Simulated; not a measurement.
# Mo6Zr2, RPBE: a self-consistent calculation at fixed positions

Program: an electronic-structure code (development build), plane waves with its own PAW datasets. The cell is strained, with displaced atoms. It was generated, and needn't be a real material.

## Input

Lengths are in Å, energies in eV and positions fractional. Keys for the starting density, mixing and convergence are left out.

```yaml
crystal:
  lattice:
    - [5.113305, 0.012412, 0.001846]
    - [0.012412, 5.110455, -0.007184]
    - [0.001846, -0.007184, 5.105752]
  atoms:
    - { symbol: Mo, position: [0.239595, 0.997273, 0.504384] }
    - { symbol: Mo, position: [0.49369, 0.748444, 0.005606] }
    - { symbol: Mo, position: [0.730435, 0.980693, 0.513675] }
    - { symbol: Mo, position: [0.500302, 0.249561, 0.003307] }
    - { symbol: Mo, position: [0.996431, 0.50001, 0.760157] }
    - { symbol: Mo, position: [0.00555, 0.483165, 0.234956] }
    - { symbol: Zr, position: [0.019984, 0.992841, 0.002319] }
    - { symbol: Zr, position: [0.518426, 0.507045, 0.516551] }
kpoints:
  mp_grid: { grid: [4, 4, 4], shift: [0.0, 0.0, 0.0] }
magnetization:
  spin_polarized: false
scf:
  occupations: { method: fermi_dirac }
  lower_state_search: "off"
hamiltonian:
  pseudopotentials: { kind: paw }
  xc: rpbe
basis:
  ecutwfc: 420
```

## Result

- Free energy: -38157.1247 eV per cell, -4769.6406 eV per atom (its zero depends on the PAW datasets)
- Energy extrapolated to zero smearing: -38157.0191 eV per cell
- Valence electrons: 108
- k-points at the start of the run: 36
- Spin: not polarised

Electrons near each atom are the smooth valence density's integral over a sphere (radii in Å: Mo 1.40, Zr 1.40). The spheres may overlap, only waves up to 11 Å⁻¹ are summed, and the values aren't ionic charges.

| Atom | Electrons |
|---|---|
| Mo 1 | 12.82 |
| Mo 2 | 12.86 |
| Mo 3 | 12.84 |
| Mo 4 | 12.82 |
| Mo 5 | 12.87 |
| Mo 6 | 12.84 |
| Zr 7 | 10.52 |
| Zr 8 | 10.49 |

Long-wave Fourier components of the smooth valence density, as its integral over the cell times exp(-iG·r), in electrons:

| h k l | d, Å | Re | Im |
|---|---|---|---|
| 1 0 0 | 5.113 | -0.65 | -0.72 |
| 0 1 0 | 5.110 | -0.09 | 1.20 |
| 0 0 1 | 5.106 | 1.87 | 1.50 |
| 1 1 0 | 3.623 | -4.96 | -2.84 |
| 0 1 -1 | 3.617 | -4.34 | -1.47 |
| 1 0 1 | 3.614 | -3.14 | -2.44 |
| 1 0 -1 | 3.612 | -0.79 | -1.64 |
| 0 1 1 | 3.607 | -6.27 | -1.26 |
| 1 -1 0 | 3.606 | -3.75 | -0.66 |
| 1 1 -1 | 2.957 | 1.27 | 0.31 |
| 1 1 1 | 2.953 | -0.36 | 0.95 |
| 1 -1 1 | 2.949 | -0.94 | -0.03 |
| 1 -1 -1 | 2.942 | -2.80 | -0.92 |
| 2 0 0 | 2.557 | 22.4 | -4.39 |

This state isn't known to be the ground state.
